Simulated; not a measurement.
# Ga2Co2, PBE with spin-orbit coupling: a self-consistent calculation at fixed positions

Program: an electronic-structure code (development build), plane waves with its own PAW datasets. The cell is strained, with displaced atoms. It was generated, and needn't be a real material.

## Input

Lengths are in Å, energies in eV and positions fractional. Keys for the starting density, mixing and convergence are left out.

```yaml
crystal:
  lattice:
    - [2.851702, -0.005459, -2.837725]
    - [-0.015079, 2.798381, -0.00962]
    - [2.888201, -0.024698, 2.874224]
  atoms:
    - { symbol: Ga, position: [0.014157, 0.50085, 0.487526] }
    - { symbol: Ga, position: [0.502224, 0.539524, 0.000525] }
    - { symbol: Co, position: [0.033197, 0.134372, 0.945413] }
    - { symbol: Co, position: [0.491499, 0.026627, 0.384232] }
kpoints:
  mp_grid: { grid: [5, 6, 5], shift: [0.0, 0.0, 0.0] }
magnetization:
  noncollinear: true
  spin_orbit: true
scf:
  occupations: { method: fermi_dirac }
hamiltonian:
  pseudopotentials: { kind: paw_fr }
  xc: pbe
basis:
  ecutwfc: 420
```

## Result

- Free energy: -17818.2354 eV per cell, -4454.5588 eV per atom (its zero depends on the PAW datasets)
- Energy extrapolated to zero smearing: -17818.1966 eV per cell
- Valence electrons: 60
- k-points at the start of the run: 76
- Spin: spinor wavefunctions, with every site's spin moment under 0.01 μB

Electrons near each atom are the smooth valence density's integral over a sphere (radii in Å: Ga 1.40, Co 1.39). The spheres may overlap, only waves up to 11 Å⁻¹ are summed, and the values aren't ionic charges.

| Atom | Electrons |
|---|---|
| Ga 1 | 12.65 |
| Ga 2 | 13.00 |
| Co 3 | 17.24 |
| Co 4 | 17.38 |

Long-wave Fourier components of the smooth valence density, as its integral over the cell times exp(-iG·r), in electrons:

| h k l | d, Å | Re | Im |
|---|---|---|---|
| 0 0 1 | 4.074 | 2.85 | -5.60 |
| 1 0 0 | 4.023 | -0.34 | -4.53 |
| 1 0 1 | 2.870 | 3.28 | 10.7 |
| 1 0 -1 | 2.856 | 2.55 | -12.7 |
| 0 1 0 | 2.798 | 2.89 | -9.02 |
| 0 1 -1 | 2.320 | -2.53 | -0.33 |
| 1 -1 0 | 2.300 | -2.04 | 6.47 |
| 1 1 0 | 2.294 | -5.62 | -9.37 |
| 0 1 1 | 2.293 | 0.57 | -8.39 |
| 0 0 2 | 2.037 | 22.5 | 16.8 |
| 1 -1 1 | 2.014 | 24.7 | 17.3 |
| 2 0 0 | 2.011 | 32.1 | -4.29 |
| 1 1 -1 | 2.005 | 21.5 | -19.5 |
| 1 1 1 | 1.993 | 28.5 | -2.64 |

This state isn't known to be the ground state.
